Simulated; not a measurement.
# Ba2B2O6MgSi, a composed functional: a self-consistent calculation at fixed positions

Program: an electronic-structure code (development build), plane waves with its own PAW datasets. The cell is a crystal's, with a point defect. It was generated, and needn't be a real material.

## Input

Lengths are in Å, energies in eV and positions fractional. Keys for the starting density, mixing and convergence are left out.

```yaml
crystal:
  lattice:
    - [3.046756, 4.906383, -0.121161]
    - [-2.762568, 4.742307, -0.10836]
    - [-0.107922, -3.352803, 5.830761]
  atoms:
    - { symbol: Ba, position: [0.217571, 0.231535, 0.675804] }
    - { symbol: Ba, position: [0.784919, 0.778612, 0.346746] }
    - { symbol: B, position: [0.391701, 0.411975, 0.214648] }
    - { symbol: B, position: [0.585514, 0.598898, 0.776462] }
    - { symbol: O, position: [0.26019, 0.703089, 0.222943] }
    - { symbol: O, position: [0.247463, 0.278901, 0.22008] }
    - { symbol: O, position: [0.706132, 0.252465, 0.238052] }
    - { symbol: O, position: [0.715024, 0.303478, 0.767575] }
    - { symbol: O, position: [0.307138, 0.766436, 0.790473] }
    - { symbol: O, position: [0.754509, 0.752467, 0.771048] }
    - { symbol: Mg, position: [0.005476, 0.997098, 0.013293] }
    - { symbol: Si, position: [0.604478, 0.432508, 0.498472] }
kpoints:
  mp_grid: { grid: [4, 4, 3], shift: [0.5, 0.0, 0.5] }
magnetization:
  spin_polarized: false
scf:
  occupations: { method: fermi_dirac }
  lower_state_search: "off"
hamiltonian:
  pseudopotentials: { kind: paw }
  xc: { exchange: pbe, correlation: pbe }
basis:
  ecutwfc: 420
```

## Result

- Free energy: -18178.0957 eV per cell, -1514.8413 eV per atom (its zero depends on the PAW datasets)
- Energy extrapolated to zero smearing: -18178.0269 eV per cell
- Valence electrons: 76
- k-points at the start of the run: 24
- Spin: not polarised

Electrons near each atom are the smooth valence density's integral over a sphere (radii in Å: Ba 1.40, B 1.15, O 0.95, Mg 1.40, Si 1.40). The spheres may overlap, only waves up to 11 Å⁻¹ are summed, and the values aren't ionic charges.

| Atom | Electrons |
|---|---|
| Ba 1 | 7.43 |
| Ba 2 | 7.41 |
| B 3 | 5.20 |
| B 4 | 4.77 |
| O 5 | 5.82 |
| O 6 | 5.85 |
| O 7 | 5.78 |
| O 8 | 5.82 |
| O 9 | 5.75 |
| O 10 | 5.72 |
| Mg 11 | 9.08 |
| Si 12 | 5.09 |

Long-wave Fourier components of the smooth valence density, as its integral over the cell times exp(-iG·r), in electrons:

| h k l | d, Å | Re | Im |
|---|---|---|---|
| 0 0 1 | 5.749 | 4.69 | -0.19 |
| 1 0 0 | 4.856 | 0.93 | 0.84 |
| 1 1 -1 | 4.695 | -0.23 | 1.48 |
| 0 1 0 | 4.641 | 0.76 | -0.56 |
| 1 0 -1 | 4.444 | 10.8 | -2.03 |
| 0 1 -1 | 4.266 | 11.4 | 0.78 |
| 1 1 0 | 4.122 | 11.0 | 0.51 |
| 1 1 -2 | 3.290 | 2.79 | -0.72 |
| 1 0 1 | 3.250 | 1.71 | -4.77 |
| 0 1 1 | 3.188 | 2.61 | 1.66 |
| 1 -1 0 | 2.901 | 8.38 | -0.85 |
| 1 0 -2 | 2.894 | 19.4 | 2.32 |
| 2 1 -1 | 2.880 | 8.66 | 2.36 |
| 0 0 2 | 2.875 | -22.1 | -0.40 |

This state isn't known to be the ground state.
